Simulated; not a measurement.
# WC, r2SCAN: a self-consistent calculation at fixed positions

Program: an electronic-structure code (development build), plane waves with its own PAW datasets. The cell matches entry 2100636 of the Crystallography Open Database, at 0.971 times its volume per atom.

## Input

Lengths are in Å, energies in eV and positions fractional. Keys for the starting density, mixing and convergence are left out.

```yaml
crystal:
  lattice:
    - [2.87526446, 0.0, 0.0]
    - [-1.43763223, 2.49005389, 0.0]
    - [0.0, 0.0, 2.81218175]
  atoms:
    - { symbol: W, position: [0.0, 0.0, 0.0] }
    - { symbol: C, position: [0.6667, 0.3333, 0.5] }
kpoints:
  mp_grid: { grid: [7, 7, 6], shift: [0.0, 0.0, 0.5] }
magnetization:
  spin_polarized: false
scf:
  occupations: { method: fermi_dirac }
  lower_state_search: "off"
hamiltonian:
  pseudopotentials: { kind: paw }
  xc: r2scan
basis:
  ecutwfc: 500
```

## Result

- Free energy: -10649.2997 eV per cell, -5324.6498 eV per atom (its zero depends on the PAW datasets)
- Energy extrapolated to zero smearing: -10649.2952 eV per cell
- Valence electrons: 18
- k-points at the start of the run: 48
- Spin: not polarised

Electrons near each atom are the smooth valence density's integral over a sphere (radii in Å: W 1.40, C 1.06). The spheres may overlap, only waves up to 11 Å⁻¹ are summed, and the values aren't ionic charges.

| Atom | Electrons |
|---|---|
| W 1 | 13.11 |
| C 2 | 4.18 |

Long-wave Fourier components of the smooth valence density, as its integral over the cell times exp(-iG·r), in electrons:

| h k l | d, Å | Re | Im |
|---|---|---|---|
| 0 0 1 | 2.812 | 4.57 | 0.00 |
| 1 0 0 | 2.490 | 4.78 | 1.61 |
| 0 1 0 | 2.490 | 4.78 | -1.61 |
| 1 -1 0 | 2.490 | 4.78 | -1.61 |
| 0 1 1 | 1.864 | 3.83 | 0.92 |
| 0 1 -1 | 1.864 | 3.83 | 0.92 |
| 1 0 1 | 1.864 | 3.83 | -0.92 |
| 1 0 -1 | 1.864 | 3.83 | -0.92 |
| 1 -1 1 | 1.864 | 3.84 | 0.92 |
| 1 -1 -1 | 1.864 | 3.84 | 0.92 |
| 1 1 0 | 1.438 | 1.97 | 0.00 |
| 1 -2 0 | 1.438 | 1.97 | 0.00 |
| 2 -1 0 | 1.438 | 1.97 | 0.00 |
| 0 0 2 | 1.406 | 1.79 | 0.00 |

This state isn't known to be the ground state.
